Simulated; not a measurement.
# Al2Hg2S8SnCu2, r2SCAN: a self-consistent calculation at fixed positions

Program: an electronic-structure code (development build), plane waves with its own PAW datasets. The cell is a stack of two films. It was generated, and needn't be a real material.

## Input

Lengths are in Å, energies in eV and positions fractional. Keys for the starting density, mixing and convergence are left out.

```yaml
crystal:
  lattice:
    - [5.380664, 0.027964, 0.027643]
    - [2.720455, 5.960018, -0.043026]
    - [0.053502, -0.102137, 11.221212]
  atoms:
    - { symbol: Al, position: [0.517917, 0.271237, 0.1231] }
    - { symbol: Hg, position: [0.873102, 0.514516, 0.342531] }
    - { symbol: Al, position: [0.219083, 0.892083, 0.215328] }
    - { symbol: S, position: [0.438233, 0.953929, 0.07619] }
    - { symbol: S, position: [0.048489, 0.602374, 0.131257] }
    - { symbol: S, position: [0.760537, 0.145269, 0.245173] }
    - { symbol: S, position: [0.494957, 0.78129, 0.388288] }
    - { symbol: Hg, position: [0.750083, 0.99023, 0.507239] }
    - { symbol: Sn, position: [0.152305, 0.2119, 0.738184] }
    - { symbol: Cu, position: [0.493837, 0.576288, 0.610058] }
    - { symbol: Cu, position: [0.886346, 0.804612, 0.836253] }
    - { symbol: S, position: [0.236468, 0.515274, 0.777057] }
    - { symbol: S, position: [0.565445, 0.851659, 0.679509] }
    - { symbol: S, position: [0.824788, 0.306392, 0.547075] }
    - { symbol: S, position: [0.030782, 0.07831, 0.942146] }
kpoints:
  mp_grid: { grid: [4, 3, 2], shift: [0.0, 0.0, 0.5] }
magnetization:
  spin_polarized: false
scf:
  occupations: { method: fermi_dirac }
  lower_state_search: "off"
hamiltonian:
  pseudopotentials: { kind: paw }
  xc: r2scan
basis:
  ecutwfc: 500
```

## Result

- Free energy: -55284.5043 eV per cell, -3685.6336 eV per atom (its zero depends on the PAW datasets)
- Energy extrapolated to zero smearing: -55284.4548 eV per cell
- Valence electrons: 146
- k-points at the start of the run: 12
- Spin: not polarised

Electrons near each atom are the smooth valence density's integral over a sphere (radii in Å: Al 1.40, Hg 1.40, S 1.32, Sn 1.40, Cu 1.40). The spheres may overlap, only waves up to 11 Å⁻¹ are summed, and the values aren't ionic charges.

| Atom | Electrons |
|---|---|
| Al 1 | 2.57 |
| Hg 2 | 18.78 |
| Al 3 | 2.29 |
| S 4 | 5.46 |
| S 5 | 5.16 |
| S 6 | 5.66 |
| S 7 | 5.67 |
| Hg 8 | 18.65 |
| Sn 9 | 12.27 |
| Cu 10 | 18.95 |
| Cu 11 | 18.48 |
| S 12 | 5.54 |
| S 13 | 5.48 |
| S 14 | 5.61 |
| S 15 | 5.15 |

Long-wave Fourier components of the smooth valence density, as its integral over the cell times exp(-iG·r), in electrons:

| h k l | d, Å | Re | Im |
|---|---|---|---|
| 0 0 1 | 11.219 | -29.8 | 19.7 |
| 0 1 0 | 5.945 | -0.28 | 18.0 |
| 0 0 2 | 5.610 | -9.25 | 2.51 |
| 0 1 -1 | 5.294 | 18.1 | -7.37 |
| 0 1 1 | 5.213 | 4.45 | 8.01 |
| 1 1 0 | 4.921 | -10.4 | 1.64 |
| 1 0 0 | 4.883 | 11.1 | 30.2 |
| 1 1 1 | 4.509 | -17.8 | 15.4 |
| 1 0 1 | 4.505 | 29.8 | -25.5 |
| 1 1 -1 | 4.504 | 1.36 | 4.35 |
| 1 0 -1 | 4.450 | 6.65 | -21.0 |
| 0 1 -2 | 4.119 | 25.4 | -2.46 |
| 0 1 2 | 4.042 | 7.64 | 4.71 |
| 0 0 3 | 3.740 | -7.22 | 1.76 |

This state isn't known to be the ground state.
